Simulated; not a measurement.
# F6Rb2Cl, r2SCAN: a self-consistent calculation at fixed positions

Program: an electronic-structure code (development build), plane waves with its own PAW datasets. The cell is a known structure type with other elements put in, at an estimated volume. It was generated, and needn't be a real material.

## Input

Lengths are in Å, energies in eV and positions fractional. Keys for the starting density, mixing and convergence are left out.

```yaml
crystal:
  lattice:
    - [6.313651, 0.0, 0.0]
    - [-3.156825, 5.467785, 0.0]
    - [0.0, 0.0, 4.940227]
  atoms:
    - { symbol: F, position: [0.167, 0.833, 0.206] }
    - { symbol: F, position: [0.167, 0.334, 0.206] }
    - { symbol: F, position: [0.666, 0.833, 0.206] }
    - { symbol: F, position: [0.833, 0.167, 0.794] }
    - { symbol: F, position: [0.334, 0.167, 0.794] }
    - { symbol: F, position: [0.833, 0.666, 0.794] }
    - { symbol: Rb, position: [0.3333, 0.6667, 0.691] }
    - { symbol: Rb, position: [0.6667, 0.3333, 0.309] }
    - { symbol: Cl, position: [0.0, 0.0, 0.0] }
kpoints:
  mp_grid: { grid: [4, 4, 4], shift: [0.0, 0.0, 0.5] }
magnetization:
  spin_polarized: false
scf:
  occupations: { method: fermi_dirac }
  lower_state_search: "off"
hamiltonian:
  pseudopotentials: { kind: paw }
  xc: r2scan
basis:
  ecutwfc: 500
```

## Result

- Free energy: -12494.0656 eV per cell, -1388.2295 eV per atom (its zero depends on the PAW datasets)
- Energy extrapolated to zero smearing: -12494.0005 eV per cell
- Valence electrons: 67
- k-points at the start of the run: 20
- Spin: not polarised

Electrons near each atom are the smooth valence density's integral over a sphere (radii in Å: F 0.96, Rb 1.40, Cl 1.28). The spheres may overlap, only waves up to 11 Å⁻¹ are summed, and the values aren't ionic charges.

| Atom | Electrons |
|---|---|
| F 1 | 6.57 |
| F 2 | 6.57 |
| F 3 | 6.57 |
| F 4 | 6.57 |
| F 5 | 6.57 |
| F 6 | 6.57 |
| Rb 7 | 7.44 |
| Rb 8 | 7.44 |
| Cl 9 | 5.73 |

Long-wave Fourier components of the smooth valence density, as its integral over the cell times exp(-iG·r), in electrons:

| h k l | d, Å | Re | Im |
|---|---|---|---|
| 1 0 0 | 5.468 | 4.98 | 0.00 |
| 0 1 0 | 5.468 | 4.98 | 0.00 |
| 1 -1 0 | 5.468 | 4.97 | 0.00 |
| 0 0 1 | 4.940 | 10.9 | 0.00 |
| 0 1 1 | 3.666 | 8.86 | 0.00 |
| 0 1 -1 | 3.666 | 5.70 | 0.00 |
| 1 0 1 | 3.666 | 5.70 | 0.00 |
| 1 0 -1 | 3.666 | 8.86 | 0.00 |
| 1 -1 1 | 3.666 | 8.87 | 0.00 |
| 1 -1 -1 | 3.666 | 5.70 | 0.00 |
| 1 1 0 | 3.157 | 0.96 | 0.00 |
| 1 -2 0 | 3.157 | 0.96 | 0.00 |
| 2 -1 0 | 3.157 | 0.96 | 0.00 |
| 2 0 0 | 2.734 | -16.4 | 0.00 |

This state isn't known to be the ground state.
